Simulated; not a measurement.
# Sb2U2, r2SCAN: a self-consistent calculation at fixed positions

Program: an electronic-structure code (development build), plane waves with its own PAW datasets. The cell matches entry 1538007 of the Crystallography Open Database, at 1.004 times its volume per atom.

## Input

Lengths are in Å, energies in eV and positions fractional. Keys for the starting density, mixing and convergence are left out.

```yaml
crystal:
  lattice:
    - [3.10660786, 3.10660786, 6.21321571]
    - [-3.10660786, 3.10660786, 0.0]
    - [3.10660786, 3.10660786, 0.0]
  atoms:
    - { symbol: Sb, position: [0.0, 0.0, 0.0], spin: 0.0 }
    - { symbol: Sb, position: [0.5, 0.5, 0.0], spin: 0.0 }
    - { symbol: U, position: [0.0, 0.5, 0.5], spin: 2.0 }
    - { symbol: U, position: [0.5, 0.0, 0.5], spin: 2.0 }
kpoints:
  mp_grid: { grid: [3, 4, 5], shift: [0.0, 0.0, 0.0] }
magnetization:
  spin_polarized: true
scf:
  occupations: { method: gaussian, width: 0.1991 }
hamiltonian:
  pseudopotentials: { kind: paw }
  xc: r2scan
basis:
  ecutwfc: 500
```

## Result

- Free energy: -41199.3014 eV per cell, -10299.8253 eV per atom (its zero depends on the PAW datasets)
- Energy extrapolated to zero smearing: -41199.2879 eV per cell
- Valence electrons: 58
- k-points at the start of the run: 31 (the crystal's symmetry wasn't imposed)
- Spin: collinear
- Total spin moment of the cell: about 5.7 μB

Electrons near each atom are the smooth valence density's integral over a sphere (radii in Å: Sb 1.40, U 1.40). The spheres may overlap, only waves up to 11 Å⁻¹ are summed, and the values aren't ionic charges. The spin moments are the program's own, from other spheres that don't overlap.

| Atom | Electrons | Spin moment, μB |
|---|---|---|
| Sb 1 | 13.42 | -0.09 |
| Sb 2 | 13.42 | -0.09 |
| U 3 | 10.88 | 2.58 |
| U 4 | 10.88 | 2.58 |

Long-wave Fourier components of the smooth valence density, as the integral over the cell of the density times exp(-iG·r), in electrons:

| h k l | d, Å | Re | Im |
|---|---|---|---|
| 1 1 0 | 3.587 | 6.36 | 0.00 |
| 0 0 1 | 3.587 | 6.35 | 0.00 |
| 2 0 1 | 3.587 | 6.36 | 0.00 |
| 1 -1 0 | 3.587 | 6.35 | 0.00 |
| 1 1 1 | 3.107 | 30.0 | 0.00 |
| 1 -1 1 | 3.107 | 30.0 | 0.00 |
| 2 0 0 | 3.107 | 30.0 | 0.00 |
| 0 2 0 | 2.197 | 18.7 | 0.00 |
| 2 0 2 | 2.197 | 18.7 | 0.00 |
| 1 1 -1 | 2.197 | 18.7 | 0.00 |
| 1 -1 -1 | 2.197 | 18.7 | 0.00 |
| 3 1 1 | 2.197 | 18.7 | 0.00 |
| 3 -1 1 | 2.197 | 18.7 | 0.00 |
| 0 2 -1 | 1.873 | 7.20 | 0.00 |

This state isn't known to be the ground state. An open f shell has many self-consistent states, and a run often ends in a higher one.
